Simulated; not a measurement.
# Os2Si2Sm, PBE +U: a self-consistent calculation at fixed positions

Program: an electronic-structure code (development build), plane waves with its own PAW datasets. The cell is strained, with displaced atoms. It was generated, and needn't be a real material.

## Input

Lengths are in Å, energies in eV and positions fractional. Keys for the starting density, mixing and convergence are left out.

```yaml
crystal:
  lattice:
    - [0.008614, 4.134489, -0.049107]
    - [4.089256, 0.008614, -0.011229]
    - [2.062213, 2.129619, -4.933718]
  atoms:
    - { symbol: Os, position: [0.785044, 0.210999, 0.503077] }
    - { symbol: Os, position: [0.28133, 0.753008, 0.512233] }
    - { symbol: Si, position: [0.382679, 0.388623, 0.22902] }
    - { symbol: Si, position: [0.585559, 0.574712, 0.777032] }
    - { symbol: Sm, position: [0.083522, 0.022655, 0.999591] }
kpoints:
  mp_grid: { grid: [5, 5, 4], shift: [0.0, 0.5, 0.0] }
magnetization:
  spin_polarized: true
scf:
  occupations: { method: fermi_dirac }
hamiltonian:
  pseudopotentials: { kind: paw }
  xc: pbe
  hubbard:
    projectors: all-electron-ortho-atomic
    sites: [{ species: Sm, l: f, u_eff: 7.17 }]
basis:
  ecutwfc: 420
```

## Result

- Free energy: -32285.4866 eV per cell, -6457.0973 eV per atom (its zero depends on the PAW datasets)
- Energy extrapolated to zero smearing: -32285.4284 eV per cell
- Valence electrons: 56
- k-points at the start of the run: 51
- Spin: collinear
- Total spin moment of the cell: about 5.1 μB

Electrons near each atom are the smooth valence density's integral over a sphere (radii in Å: Os 1.40, Si 1.40, Sm 1.40). The spheres may overlap, only waves up to 11 Å⁻¹ are summed, and the values aren't ionic charges. The spin moments are the program's own, from other spheres that don't overlap.

| Atom | Electrons | Spin moment, μB |
|---|---|---|
| Os 1 | 15.08 | -0.01 |
| Os 2 | 15.09 | -0.02 |
| Si 3 | 4.12 | -0.01 |
| Si 4 | 4.28 | 0.00 |
| Sm 5 | 13.76 | 4.99 |

Eigenvalues of the Hubbard occupation matrices (spin up; spin down):

- Sm 5 4f: 0.01 0.03 1.00 1.00 1.00 1.00 1.00; 0.00 0.00 0.01 0.01 0.01 0.01 0.01

Long-wave Fourier components of the smooth valence density, as the integral over the cell of the density times exp(-iG·r), in electrons:

| h k l | d, Å | Re | Im |
|---|---|---|---|
| 0 0 1 | 4.902 | -12.6 | 1.26 |
| 1 0 1 | 3.842 | 6.92 | -5.64 |
| 0 1 1 | 3.781 | 4.37 | -1.95 |
| 1 0 0 | 3.777 | 6.39 | -5.62 |
| 0 1 0 | 3.767 | 10.2 | -1.52 |
| 1 1 1 | 2.913 | -8.81 | -2.17 |
| 1 -1 0 | 2.901 | -6.79 | 2.45 |
| 1 0 2 | 2.594 | 6.43 | -3.34 |
| 0 1 2 | 2.560 | 10.8 | -0.88 |
| 0 1 -1 | 2.546 | 6.03 | -1.20 |
| 1 0 -1 | 2.535 | 6.06 | -3.36 |
| 1 1 2 | 2.527 | 19.8 | -7.15 |
| 1 -1 1 | 2.511 | 20.3 | -7.89 |
| 1 -1 -1 | 2.483 | 20.2 | -6.48 |

This state isn't known to be the ground state. An open f shell has many self-consistent states, and a run often ends in a higher one.
